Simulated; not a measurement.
# SbSiTa3, r2SCAN: a self-consistent calculation at fixed positions

Program: an electronic-structure code (development build), plane waves with its own PAW datasets. The cell is a known structure type with other elements put in, at an estimated volume. It was generated, and needn't be a real material.

## Input

Lengths are in Å, energies in eV and positions fractional. Keys for the starting density, mixing and convergence are left out.

```yaml
crystal:
  lattice:
    - [3.120773, 5.405337, 0.0]
    - [-3.120773, 5.405337, 0.0]
    - [0.0, 0.0, 6.293847]
  atoms:
    - { symbol: Sb, position: [0.3333, 0.3334, 0.4999] }
    - { symbol: Si, position: [0.0, 0.0, 0.3382] }
    - { symbol: Ta, position: [0.0, 0.6601, 0.23403] }
    - { symbol: Ta, position: [0.3399, 0.0, 0.23403] }
    - { symbol: Ta, position: [0.6601, 0.3399, 0.23403] }
kpoints:
  mp_grid: { grid: [4, 4, 3], shift: [0.0, 0.0, 0.5] }
magnetization:
  spin_polarized: false
scf:
  occupations: { method: fermi_dirac }
  lower_state_search: "off"
hamiltonian:
  pseudopotentials: { kind: paw }
  xc: r2scan
basis:
  ecutwfc: 500
```

## Result

- Free energy: -36958.2352 eV per cell, -7391.6470 eV per atom (its zero depends on the PAW datasets)
- Energy extrapolated to zero smearing: -36958.1034 eV per cell
- Valence electrons: 58
- k-points at the start of the run: 26
- Spin: not polarised

Electrons near each atom are the smooth valence density's integral over a sphere (radii in Å: Sb 1.40, Si 1.40, Ta 1.40). The spheres may overlap, only waves up to 11 Å⁻¹ are summed, and the values aren't ionic charges.

| Atom | Electrons |
|---|---|
| Sb 1 | 13.33 |
| Si 2 | 4.36 |
| Ta 3 | 11.03 |
| Ta 4 | 11.03 |
| Ta 5 | 11.03 |

Long-wave Fourier components of the smooth valence density, as its integral over the cell times exp(-iG·r), in electrons:

| h k l | d, Å | Re | Im |
|---|---|---|---|
| 0 0 1 | 6.294 | -11.5 | -35.1 |
| 0 1 0 | 5.405 | -4.14 | -10.8 |
| 1 0 0 | 5.405 | -4.14 | -10.8 |
| 1 1 0 | 5.405 | -4.14 | 10.8 |
| 0 1 1 | 4.101 | 4.26 | 8.32 |
| 0 1 -1 | 4.101 | 4.39 | 10.8 |
| 1 0 1 | 4.101 | 4.25 | 8.33 |
| 1 0 -1 | 4.101 | 4.38 | 10.8 |
| 1 1 1 | 4.101 | 4.38 | -10.8 |
| 1 1 -1 | 4.101 | 4.25 | -8.33 |
| 0 0 2 | 3.147 | -12.4 | -2.80 |
| 1 -1 0 | 3.121 | 0.49 | -17.1 |
| 1 2 0 | 3.121 | 0.49 | -17.2 |
| 2 1 0 | 3.121 | 0.49 | 17.1 |

This state isn't known to be the ground state.
